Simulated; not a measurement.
# TiCl2, HSE06: a self-consistent calculation at fixed positions

Program: an electronic-structure code (development build), plane waves with its own PAW datasets. The cell is a known structure type with other elements put in, at an estimated volume. It was generated, and needn't be a real material.

## Input

Lengths are in Å, energies in eV and positions fractional. Keys for the starting density, mixing and convergence are left out.

```yaml
crystal:
  lattice:
    - [3.730396, 0.0, 0.0]
    - [-1.865198, 3.230618, 0.0]
    - [0.0, -2.153742, 5.893468]
  atoms:
    - { symbol: Ti, position: [0.0, 0.0, 0.0], spin: 1.0 }
    - { symbol: Cl, position: [0.25, 0.5, 0.75] }
    - { symbol: Cl, position: [0.75, 0.5, 0.25] }
kpoints:
  mp_grid: { grid: [3, 4, 2], shift: [0, 0, 0] }
magnetization:
  spin_polarized: true
scf:
  occupations: { method: methfessel_paxton, width: 0.0907 }
hamiltonian:
  pseudopotentials: { kind: paw }
  xc: hse06
basis:
  ecutwfc: 420
```

## Result

The hybrid ran on the mesh above. Its free energy and density were then corrected to a 6×6×3 mesh, by adding the change that a PBE run showed between the two meshes.

- Free energy: -4664.5209 eV per cell, -1554.8403 eV per atom (its zero depends on the PAW datasets)
- Valence electrons: 26
- Spin: collinear
- Total spin moment of the cell: about 2.0 μB

Electrons near each atom are the smooth valence density's integral over a sphere (radii in Å: Ti 1.40, Cl 1.28). The spheres may overlap, only waves up to 11 Å⁻¹ are summed, and the values aren't ionic charges. The spin moments are the program's own, from other spheres that don't overlap.

| Atom | Electrons | Spin moment, μB |
|---|---|---|
| Ti 1 | 10.63 | 1.61 |
| Cl 2 | 6.27 | 0.01 |
| Cl 3 | 6.27 | 0.01 |

Long-wave Fourier components of the smooth valence density, as its integral over the cell times exp(-iG·r), in electrons:

| h k l | d, Å | Re | Im |
|---|---|---|---|
| 0 0 1 | 5.894 | 10.2 | 0.00 |
| 1 0 0 | 3.178 | 7.55 | 0.00 |
| 0 1 -1 | 3.178 | 7.54 | 0.00 |
| 1 -1 0 | 3.178 | 7.56 | 0.00 |
| 1 0 -1 | 3.034 | 0.20 | 0.00 |
| 1 -1 1 | 3.034 | 0.21 | 0.00 |
| 0 1 0 | 3.034 | 0.20 | 0.00 |
| 0 0 2 | 2.947 | 0.45 | 0.00 |
| 1 0 1 | 2.608 | 12.1 | 0.00 |
| 0 1 -2 | 2.608 | 12.1 | 0.00 |
| 1 -1 -1 | 2.608 | 12.2 | 0.00 |
| 0 1 1 | 2.385 | 5.97 | 0.00 |
| 1 0 -2 | 2.385 | 5.97 | 0.00 |
| 1 -1 2 | 2.385 | 5.98 | 0.00 |

This state isn't known to be the ground state.
